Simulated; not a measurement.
# RbZn4P3, PBE: a self-consistent calculation at fixed positions

Program: an electronic-structure code (development build), plane waves with its own PAW datasets. The cell is disordered. It was generated, and needn't be a real material.

## Input

Lengths are in Å, energies in eV and positions fractional. Keys for the starting density, mixing and convergence are left out.

```yaml
crystal:
  lattice:
    - [5.512134, 0.85212, 0.409524]
    - [-0.76473, 4.546447, 0.406004]
    - [0.811834, 0.266146, 6.687961]
  atoms:
    - { symbol: Rb, position: [0.945585, 0.274005, 0.145949] }
    - { symbol: Zn, position: [0.095862, 0.646692, 0.585247] }
    - { symbol: Zn, position: [0.876134, 0.142407, 0.624962] }
    - { symbol: Zn, position: [0.517277, 0.690909, 0.333081] }
    - { symbol: Zn, position: [0.431971, 0.140664, 0.54301] }
    - { symbol: P, position: [0.478672, 0.390266, 0.976797] }
    - { symbol: P, position: [0.712198, 0.818475, 0.933257] }
    - { symbol: P, position: [0.257094, 0.828445, 0.877129] }
kpoints:
  mp_grid: { grid: [4, 4, 3], shift: [0.0, 0.0, 0.5] }
magnetization:
  spin_polarized: false
scf:
  occupations: { method: fermi_dirac }
  lower_state_search: "off"
hamiltonian:
  pseudopotentials: { kind: paw }
  xc: pbe
basis:
  ecutwfc: 420
```

## Result

- Free energy: -18808.5881 eV per cell, -2351.0735 eV per atom (its zero depends on the PAW datasets)
- Energy extrapolated to zero smearing: -18808.5383 eV per cell
- Valence electrons: 72
- k-points at the start of the run: 26
- Spin: not polarised

Electrons near each atom are the smooth valence density's integral over a sphere (radii in Å: Rb 1.40, Zn 1.40, P 1.39). The spheres may overlap, only waves up to 11 Å⁻¹ are summed, and the values aren't ionic charges.

| Atom | Electrons |
|---|---|
| Rb 1 | 7.58 |
| Zn 2 | 11.17 |
| Zn 3 | 11.20 |
| Zn 4 | 11.06 |
| Zn 5 | 11.10 |
| P 6 | 4.31 |
| P 7 | 4.41 |
| P 8 | 4.34 |

Long-wave Fourier components of the smooth valence density, as its integral over the cell times exp(-iG·r), in electrons:

| h k l | d, Å | Re | Im |
|---|---|---|---|
| 0 0 1 | 6.570 | -18.1 | 5.94 |
| 1 0 0 | 5.481 | -2.13 | -0.12 |
| 1 0 1 | 4.693 | 3.92 | 14.9 |
| 0 1 0 | 4.600 | 2.41 | -0.64 |
| 0 1 1 | 3.978 | 0.23 | 8.01 |
| 1 0 -1 | 3.848 | -0.83 | -5.45 |
| 0 1 -1 | 3.588 | -8.21 | -6.84 |
| 1 -1 0 | 3.574 | -8.42 | 9.13 |
| 1 1 0 | 3.475 | 5.00 | -0.58 |
| 1 1 1 | 3.377 | -13.6 | -6.23 |
| 0 0 2 | 3.285 | 9.67 | -13.8 |
| 1 -1 1 | 3.200 | 16.0 | -5.31 |
| 1 0 2 | 3.103 | -0.89 | -25.8 |
| 1 -1 -1 | 3.082 | 0.83 | 9.68 |

This state isn't known to be the ground state.
